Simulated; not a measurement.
# F12Pd2Zn2, PBE: a self-consistent calculation at fixed positions

Program: an electronic-structure code (development build), plane waves with its own PAW datasets. The cell is a slab in vacuum. It was generated, and needn't be a real material.

## Input

Lengths are in Å, energies in eV and positions fractional. Keys for the starting density, mixing and convergence are left out.

```yaml
crystal:
  lattice:
    - [4.846922, 0.0, 0.0]
    - [2.516651, 4.102272, 0.0]
    - [0.0, 0.0, 21.478306]
  atoms:
    - { symbol: F, position: [0.029612, 0.401944, 0.142291] }
    - { symbol: F, position: [0.688769, 0.166956, 0.368189] }
    - { symbol: F, position: [0.727904, 0.999529, 0.147978] }
    - { symbol: F, position: [0.377949, 0.725786, 0.373307] }
    - { symbol: F, position: [0.42984, 0.706251, 0.142028] }
    - { symbol: F, position: [0.099897, 0.411563, 0.36032] }
    - { symbol: F, position: [0.734016, 0.364827, 0.017993] }
    - { symbol: F, position: [0.411253, 0.978195, 0.250205] }
    - { symbol: F, position: [0.038672, 0.786152, 0.027029] }
    - { symbol: F, position: [0.681178, 0.473875, 0.250672] }
    - { symbol: F, position: [0.315575, 0.05324, 0.030304] }
    - { symbol: F, position: [0.035063, 0.741784, 0.244383] }
    - { symbol: Pd, position: [0.719364, 0.707067, 0.188993] }
    - { symbol: Pd, position: [0.403051, 0.421408, 0.404029] }
    - { symbol: Zn, position: [0.374185, 0.345671, 0.090639] }
    - { symbol: Zn, position: [0.084836, 0.041279, 0.306976] }
kpoints:
  mp_grid: { grid: [4, 5, 1], shift: [0.5, 0.5, 0.0] }
magnetization:
  spin_polarized: false
scf:
  occupations: { method: fermi_dirac }
  lower_state_search: "off"
hamiltonian:
  pseudopotentials: { kind: paw }
  xc: pbe
basis:
  ecutwfc: 420
```

## Result

- Free energy: -30257.4996 eV per cell, -1891.0937 eV per atom (its zero depends on the PAW datasets)
- Energy extrapolated to zero smearing: -30257.3172 eV per cell
- Valence electrons: 144
- k-points at the start of the run: 10
- Spin: not polarised

Electrons near each atom are the smooth valence density's integral over a sphere (radii in Å: F 0.96, Pd 1.40, Zn 1.40). The spheres may overlap, only waves up to 11 Å⁻¹ are summed, and the values aren't ionic charges.

| Atom | Electrons |
|---|---|
| F 1 | 6.82 |
| F 2 | 7.28 |
| F 3 | 6.90 |
| F 4 | 7.15 |
| F 5 | 6.81 |
| F 6 | 6.84 |
| F 7 | 6.39 |
| F 8 | 6.77 |
| F 9 | 6.41 |
| F 10 | 6.78 |
| F 11 | 6.47 |
| F 12 | 6.69 |
| Pd 13 | 19.65 |
| Pd 14 | 20.80 |
| Zn 15 | 11.22 |
| Zn 16 | 11.36 |

Long-wave Fourier components of the smooth valence density, as its integral over the cell times exp(-iG·r), in electrons:

| h k l | d, Å | Re | Im |
|---|---|---|---|
| 0 0 1 | 21.478 | 17.8 | -100 |
| 0 0 2 | 10.739 | -18.1 | -4.98 |
| 0 0 3 | 7.159 | 12.3 | -23.8 |
| 0 0 4 | 5.370 | -16.9 | 1.92 |
| 0 0 5 | 4.296 | 28.3 | 4.51 |
| 1 1 0 | 4.214 | 2.32 | 3.61 |
| 1 1 1 | 4.136 | -16.3 | -3.41 |
| 1 1 -1 | 4.136 | -10.7 | -9.23 |
| 1 0 0 | 4.131 | -13.5 | -5.93 |
| 0 1 0 | 4.102 | -12.9 | 1.49 |
| 1 0 1 | 4.057 | 4.63 | 16.5 |
| 1 0 -1 | 4.057 | 3.75 | 1.85 |
| 0 1 1 | 4.029 | 13.2 | 13.8 |
| 0 1 -1 | 4.029 | -2.26 | 0.38 |

This state isn't known to be the ground state.
